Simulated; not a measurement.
# Na2Bi2Ca6, a composed functional: a self-consistent calculation at fixed positions

Program: an electronic-structure code (development build), plane waves with its own PAW datasets. The cell is a known structure type with other elements put in, at an estimated volume. It was generated, and needn't be a real material.

## Input

Lengths are in Å, energies in eV and positions fractional. Keys for the starting density, mixing and convergence are left out.

```yaml
crystal:
  lattice:
    - [3.266229, 5.657274, 0.0]
    - [-3.266229, 5.657274, 0.0]
    - [0.0, -3.771512, 6.544374]
  atoms:
    - { symbol: Na, position: [0.6391, 0.6391, 0.9173] }
    - { symbol: Na, position: [0.3609, 0.3609, 0.0827] }
    - { symbol: Bi, position: [0.83904, 0.83904, 0.51712] }
    - { symbol: Bi, position: [0.16096, 0.16096, 0.48288] }
    - { symbol: Ca, position: [0.8099, 0.0413, 0.2914] }
    - { symbol: Ca, position: [0.4402, 0.8099, 0.2914] }
    - { symbol: Ca, position: [0.0413, 0.4402, 0.2914] }
    - { symbol: Ca, position: [0.1901, 0.9587, 0.7086] }
    - { symbol: Ca, position: [0.5598, 0.1901, 0.7086] }
    - { symbol: Ca, position: [0.9587, 0.5598, 0.7086] }
kpoints:
  mp_grid: { grid: [4, 4, 3], shift: [0.0, 0.0, 0.5] }
magnetization:
  spin_polarized: false
scf:
  occupations: { method: fermi_dirac }
  lower_state_search: "off"
hamiltonian:
  pseudopotentials: { kind: paw }
  xc: { exchange: { b88: 0.89, pbe: 0.11 }, correlation: pbesol }
basis:
  ecutwfc: 420
```

## Result

- Free energy: -38813.8569 eV per cell, -3881.3857 eV per atom (its zero depends on the PAW datasets)
- Energy extrapolated to zero smearing: -38813.6857 eV per cell
- Valence electrons: 108
- k-points at the start of the run: 26
- Spin: not polarised

Electrons near each atom are the smooth valence density's integral over a sphere (radii in Å: Na 1.40, Bi 1.40, Ca 1.40). The spheres may overlap, only waves up to 11 Å⁻¹ are summed, and the values aren't ionic charges.

| Atom | Electrons |
|---|---|
| Na 1 | 8.49 |
| Na 2 | 8.49 |
| Bi 3 | 13.94 |
| Bi 4 | 13.94 |
| Ca 5 | 9.04 |
| Ca 6 | 9.04 |
| Ca 7 | 9.04 |
| Ca 8 | 9.04 |
| Ca 9 | 9.04 |
| Ca 10 | 9.04 |

Long-wave Fourier components of the smooth valence density, as its integral over the cell times exp(-iG·r), in electrons:

| h k l | d, Å | Re | Im |
|---|---|---|---|
| 0 0 1 | 6.544 | -24.8 | 0.00 |
| 0 1 0 | 5.436 | 9.21 | 0.00 |
| 1 1 -1 | 5.436 | 9.21 | 0.00 |
| 1 0 0 | 5.436 | 9.21 | 0.00 |
| 0 1 -1 | 4.902 | -19.1 | 0.00 |
| 1 0 -1 | 4.902 | -19.1 | 0.00 |
| 1 1 0 | 4.902 | -19.1 | 0.00 |
| 0 1 1 | 3.707 | -23.0 | 0.00 |
| 1 0 1 | 3.707 | -23.0 | 0.00 |
| 1 1 -2 | 3.707 | -23.0 | 0.00 |
| 0 0 2 | 3.272 | -7.04 | 0.00 |
| 1 2 -1 | 3.266 | 14.7 | 0.00 |
| 1 -1 0 | 3.266 | 14.7 | 0.00 |
| 2 1 -1 | 3.266 | 14.7 | 0.00 |

This state isn't known to be the ground state.
